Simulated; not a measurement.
# F12K2Nb2, r2SCAN: a self-consistent calculation at fixed positions

Program: an electronic-structure code (development build), plane waves with its own PAW datasets. The cell is strained, with displaced atoms. It was generated, and needn't be a real material.

## Input

Lengths are in Å, energies in eV and positions fractional. Keys for the starting density, mixing and convergence are left out.

```yaml
crystal:
  lattice:
    - [4.986499, 0.027244, 0.003278]
    - [0.027244, 4.979081, -0.032088]
    - [0.006359, -0.062256, 9.633118]
  atoms:
    - { symbol: F, position: [0.270276, 0.110493, 0.134647] }
    - { symbol: F, position: [0.143882, 0.700449, 0.892988] }
    - { symbol: F, position: [0.733121, 0.851188, 0.117343] }
    - { symbol: F, position: [0.838478, 0.255875, 0.897717] }
    - { symbol: F, position: [0.727393, 0.134166, 0.618822] }
    - { symbol: F, position: [0.900061, 0.74012, 0.391163] }
    - { symbol: F, position: [0.292028, 0.88174, 0.597097] }
    - { symbol: F, position: [0.09562, 0.289754, 0.395105] }
    - { symbol: F, position: [0.276085, 0.702868, 0.251745] }
    - { symbol: F, position: [0.688396, 0.748653, 0.734791] }
    - { symbol: F, position: [0.732941, 0.281282, 0.240302] }
    - { symbol: F, position: [0.29456, 0.281651, 0.738721] }
    - { symbol: K, position: [0.486293, 0.51569, 0.017001] }
    - { symbol: K, position: [0.484388, 0.468651, 0.484118] }
    - { symbol: Nb, position: [0.944168, 0.017666, 0.264724] }
    - { symbol: Nb, position: [0.015387, 0.990721, 0.739307] }
kpoints:
  mp_grid: { grid: [4, 4, 2], shift: [0.5, 0.5, 0.0] }
magnetization:
  spin_polarized: false
scf:
  occupations: { method: gaussian, width: 0.146 }
  lower_state_search: "off"
hamiltonian:
  pseudopotentials: { kind: paw }
  xc: r2scan
basis:
  ecutwfc: 500
```

## Result

- Free energy: -21942.4800 eV per cell, -1371.4050 eV per atom (its zero depends on the PAW datasets)
- Energy extrapolated to zero smearing: -21942.4800 eV per cell
- Valence electrons: 128
- k-points at the start of the run: 16
- Spin: not polarised

Electrons near each atom are the smooth valence density's integral over a sphere (radii in Å: F 0.96, K 1.40, Nb 1.40). The spheres may overlap, only waves up to 11 Å⁻¹ are summed, and the values aren't ionic charges.

| Atom | Electrons |
|---|---|
| F 1 | 6.68 |
| F 2 | 6.67 |
| F 3 | 6.74 |
| F 4 | 6.66 |
| F 5 | 6.72 |
| F 6 | 6.76 |
| F 7 | 6.70 |
| F 8 | 6.75 |
| F 9 | 6.71 |
| F 10 | 6.69 |
| F 11 | 6.90 |
| F 12 | 6.69 |
| K 13 | 7.95 |
| K 14 | 7.91 |
| Nb 15 | 12.24 |
| Nb 16 | 11.10 |

Long-wave Fourier components of the smooth valence density, as its integral over the cell times exp(-iG·r), in electrons:

| h k l | d, Å | Re | Im |
|---|---|---|---|
| 0 0 1 | 9.633 | -3.45 | -3.03 |
| 1 0 0 | 4.986 | 12.2 | 1.35 |
| 0 1 0 | 4.979 | 14.0 | -0.59 |
| 0 0 2 | 4.816 | -21.7 | -2.67 |
| 0 1 -1 | 4.446 | -2.30 | -0.31 |
| 1 0 1 | 4.431 | 0.08 | -1.64 |
| 1 0 -1 | 4.426 | -4.88 | 4.55 |
| 0 1 1 | 4.400 | -2.70 | 4.38 |
| 1 1 0 | 3.542 | 24.4 | 4.24 |
| 1 -1 0 | 3.504 | 18.1 | 5.90 |
| 0 1 -2 | 3.484 | -21.2 | 20.0 |
| 1 0 2 | 3.467 | -16.0 | 18.2 |
| 1 0 -2 | 3.462 | -17.1 | -23.1 |
| 0 1 2 | 3.439 | -20.3 | -17.9 |

This state isn't known to be the ground state.
